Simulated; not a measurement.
# LiRb2F6Ga, Hartree-Fock: a self-consistent calculation at fixed positions

Program: an electronic-structure code (development build), plane waves with its own PAW datasets. The cell is a known structure type with other elements put in, at an estimated volume. It was generated, and needn't be a real material.

## Input

Lengths are in Å, energies in eV and positions fractional. Keys for the starting density, mixing and convergence are left out.

```yaml
crystal:
  lattice:
    - [3.121885, 5.407261, 0.0]
    - [-3.121885, 5.407261, 0.0]
    - [0.0, 0.0, 5.081744]
  atoms:
    - { symbol: Li, position: [0.0, 0.0, 0.5] }
    - { symbol: Rb, position: [0.3333, 0.3333, 0.2699] }
    - { symbol: Rb, position: [0.6666, 0.6667, 0.7301] }
    - { symbol: F, position: [0.1388, 0.1392, 0.7618] }
    - { symbol: F, position: [0.722, 0.1388, 0.7618] }
    - { symbol: F, position: [0.1392, 0.722, 0.7618] }
    - { symbol: F, position: [0.278, 0.8608, 0.2382] }
    - { symbol: F, position: [0.8608, 0.8612, 0.2382] }
    - { symbol: F, position: [0.8612, 0.278, 0.2382] }
    - { symbol: Ga, position: [0.0, 0.0, 0.0] }
kpoints:
  mp_grid: { grid: [2, 2, 2], shift: [0, 0, 0] }
magnetization:
  spin_polarized: false
scf:
  occupations: { method: cold, width: 0.0106 }
hamiltonian:
  pseudopotentials: { kind: paw }
  xc: hf
basis:
  ecutwfc: 420
```

## Result

The hybrid ran on the mesh above. Its free energy and density were then corrected to a 4×4×4 mesh, by adding the change that a PBE run showed between the two meshes.

- Free energy: -15213.5706 eV per cell, -1521.3571 eV per atom (its zero depends on the PAW datasets)
- Valence electrons: 76
- k-points at the start of the run: 6
- Spin: not polarised

Electrons near each atom are the smooth valence density's integral over a sphere (radii in Å: Li 1.40, Rb 1.40, F 0.96, Ga 1.40). The spheres may overlap, only waves up to 11 Å⁻¹ are summed, and the values aren't ionic charges.

| Atom | Electrons |
|---|---|
| Li 1 | 3.65 |
| Rb 2 | 7.42 |
| Rb 3 | 7.42 |
| F 4 | 6.84 |
| F 5 | 6.84 |
| F 6 | 6.84 |
| F 7 | 6.84 |
| F 8 | 6.84 |
| F 9 | 6.84 |
| Ga 10 | 12.80 |

Long-wave Fourier components of the smooth valence density, as the integral over the cell of the density times exp(-iG·r), in electrons:

| h k l | d, Å | Re | Im |
|---|---|---|---|
| 0 1 0 | 5.407 | 21.4 | 0.00 |
| 1 1 0 | 5.407 | 21.4 | 0.00 |
| 1 0 0 | 5.407 | 21.4 | 0.00 |
| 0 0 1 | 5.082 | 9.76 | 0.00 |
| 0 1 1 | 3.703 | 7.06 | 0.00 |
| 0 1 -1 | 3.703 | 11.5 | 0.00 |
| 1 1 1 | 3.703 | 11.5 | 0.00 |
| 1 1 -1 | 3.703 | 7.06 | 0.00 |
| 1 0 1 | 3.703 | 7.06 | 0.00 |
| 1 0 -1 | 3.703 | 11.5 | 0.00 |
| 1 2 0 | 3.122 | 11.3 | 0.06 |
| 1 -1 0 | 3.122 | 11.3 | 0.06 |
| 2 1 0 | 3.122 | 11.3 | -0.05 |
| 0 2 0 | 2.704 | -6.98 | 0.00 |

This state isn't known to be the ground state.
